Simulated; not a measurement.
# O6Bi6Te, a composed functional: a self-consistent calculation at fixed positions

Program: an electronic-structure code (development build), plane waves with its own PAW datasets. The cell is a known structure type with other elements put in, at an estimated volume, with no exact symmetry. It was generated, and needn't be a real material.

## Input

Lengths are in Å, energies in eV and positions fractional. Keys for the starting density, mixing and convergence are left out.

```yaml
crystal:
  lattice:
    - [5.03174156, 2.85377029, 3.32829223]
    - [-5.05353718, 2.8692473, 3.34804207]
    - [0.00250557, -5.63063051, 3.25625962]
  atoms:
    - { symbol: O, position: [0.300732, 0.953333, 0.129714] }
    - { symbol: O, position: [0.112498, 0.293325, 0.949917] }
    - { symbol: O, position: [0.941071, 0.13602, 0.283015] }
    - { symbol: O, position: [0.729387, 0.030072, 0.898792] }
    - { symbol: O, position: [0.86034, 0.71445, 0.061157] }
    - { symbol: O, position: [0.037068, 0.898493, 0.717158] }
    - { symbol: Bi, position: [0.134, 0.289461, 0.553622] }
    - { symbol: Bi, position: [0.561942, 0.152008, 0.284287] }
    - { symbol: Bi, position: [0.294218, 0.553462, 0.130614] }
    - { symbol: Bi, position: [0.826076, 0.732995, 0.45292] }
    - { symbol: Bi, position: [0.431973, 0.863979, 0.735204] }
    - { symbol: Bi, position: [0.738347, 0.434357, 0.859801] }
    - { symbol: Te, position: [0.005427, 0.020448, 0.996336] }
kpoints:
  mp_grid: { grid: [3, 3, 3], shift: [0.0, 0.0, 0.0] }
magnetization:
  spin_polarized: false
scf:
  occupations: { method: fermi_dirac, width: 0.0231 }
  lower_state_search: "off"
hamiltonian:
  pseudopotentials: { kind: paw }
  xc:
    exchange: { pbe: { weight: 1.0, kappa: 0.902, mu: 0.2427 } }
    correlation: pbesol
basis:
  ecutwfc: 420
```

## Result

- Free energy: -85169.8346 eV per cell, -6551.5257 eV per atom (its zero depends on the PAW datasets)
- Energy extrapolated to zero smearing: -85169.8301 eV per cell
- Valence electrons: 142
- k-points at the start of the run: 14
- Spin: not polarised

Electrons near each atom are the smooth valence density's integral over a sphere (radii in Å: O 0.95, Bi 1.40, Te 1.40). The spheres may overlap, only waves up to 11 Å⁻¹ are summed, and the values aren't ionic charges.

| Atom | Electrons |
|---|---|
| O 1 | 5.62 |
| O 2 | 5.75 |
| O 3 | 5.69 |
| O 4 | 5.75 |
| O 5 | 5.59 |
| O 6 | 5.72 |
| Bi 7 | 12.73 |
| Bi 8 | 12.73 |
| Bi 9 | 12.73 |
| Bi 10 | 12.70 |
| Bi 11 | 12.65 |
| Bi 12 | 12.70 |
| Te 13 | 14.74 |

Long-wave Fourier components of the smooth valence density, as its integral over the cell times exp(-iG·r), in electrons:

| h k l | d, Å | Re | Im |
|---|---|---|---|
| 0 1 0 | 6.579 | 17.7 | -3.34 |
| 1 0 0 | 6.548 | 16.5 | 3.03 |
| 0 0 1 | 6.394 | 19.1 | 0.39 |
| 1 -1 0 | 5.043 | 10.1 | 5.83 |
| 0 1 -1 | 4.943 | 10.1 | -1.46 |
| 1 0 -1 | 4.930 | 7.44 | -5.47 |
| 1 1 0 | 4.322 | -1.39 | -4.35 |
| 0 1 1 | 4.296 | -1.92 | 0.01 |
| 1 0 1 | 4.287 | 1.08 | 2.15 |
| 1 -1 -1 | 3.960 | -1.78 | 2.59 |
| 1 -1 1 | 3.959 | -0.83 | 0.43 |
| 1 1 -1 | 3.931 | 0.90 | -1.61 |
| 1 1 1 | 3.310 | 43.8 | -2.08 |
| 0 2 0 | 3.290 | 2.89 | 2.23 |

This state isn't known to be the ground state.
